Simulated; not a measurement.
# FeHo6Bi2, r2SCAN: a self-consistent calculation at fixed positions

Program: an electronic-structure code (development build), plane waves with its own PAW datasets. The cell is strained, with displaced atoms. It was generated, and needn't be a real material.

## Input

Lengths are in Å, energies in eV and positions fractional. Keys for the starting density, mixing and convergence are left out.

```yaml
crystal:
  lattice:
    - [8.112007, -0.058516, 0.225573]
    - [-4.10668, 7.184971, -0.113704]
    - [0.114256, -0.000537, 4.052868]
  atoms:
    - { symbol: Fe, position: [0.999439, 0.997292, 0.483504] }
    - { symbol: Ho, position: [0.248851, 0.010973, 0.010416] }
    - { symbol: Ho, position: [0.753428, 0.76869, 0.988558] }
    - { symbol: Ho, position: [0.99544, 0.218616, 0.95624] }
    - { symbol: Ho, position: [0.592218, 0.98801, 0.507905] }
    - { symbol: Ho, position: [0.414764, 0.40179, 0.50247] }
    - { symbol: Ho, position: [0.011912, 0.59284, 0.509466] }
    - { symbol: Bi, position: [0.345649, 0.679892, 0.98577] }
    - { symbol: Bi, position: [0.675496, 0.321249, 0.003957] }
kpoints:
  mp_grid: { grid: [3, 3, 5], shift: [0.0, 0.5, 0.5] }
magnetization:
  spin_polarized: false
scf:
  occupations: { method: fermi_dirac }
hamiltonian:
  pseudopotentials: { kind: paw }
  xc: r2scan
basis:
  ecutwfc: 500
```

## Result

- Free energy: -97278.7487 eV per cell, -10808.7499 eV per atom (its zero depends on the PAW datasets)
- Energy extrapolated to zero smearing: -97277.6498 eV per cell
- Valence electrons: 172
- k-points at the start of the run: 23
- Spin: not polarised

Electrons near each atom are the smooth valence density's integral over a sphere (radii in Å: Fe 1.40, Ho 1.40, Bi 1.40). The spheres may overlap, only waves up to 11 Å⁻¹ are summed, and the values aren't ionic charges.

| Atom | Electrons |
|---|---|
| Fe 1 | 15.69 |
| Ho 2 | 19.02 |
| Ho 3 | 19.02 |
| Ho 4 | 19.05 |
| Ho 5 | 18.98 |
| Ho 6 | 18.92 |
| Ho 7 | 18.90 |
| Bi 8 | 13.19 |
| Bi 9 | 13.16 |

Long-wave Fourier components of the smooth valence density, as its integral over the cell times exp(-iG·r), in electrons:

| h k l | d, Å | Re | Im |
|---|---|---|---|
| 0 1 0 | 7.155 | 16.4 | 0.12 |
| 1 -1 0 | 7.094 | 11.3 | 3.14 |
| 1 0 0 | 7.008 | 7.95 | 0.79 |
| 1 -2 0 | 4.136 | 7.92 | 7.96 |
| 1 1 0 | 4.085 | 0.48 | 1.65 |
| 2 -1 0 | 4.051 | -4.75 | -1.21 |
| 0 0 1 | 4.048 | 6.82 | 5.75 |
| 1 -1 1 | 3.592 | -0.51 | -0.09 |
| 1 0 1 | 3.581 | 1.83 | 4.10 |
| 0 2 0 | 3.578 | 12.8 | -1.21 |
| 2 -2 0 | 3.547 | 17.8 | 1.93 |
| 0 1 1 | 3.524 | 10.2 | -3.05 |
| 0 1 -1 | 3.523 | 7.27 | 0.50 |
| 2 0 0 | 3.504 | 16.5 | -0.26 |

This state isn't known to be the ground state.
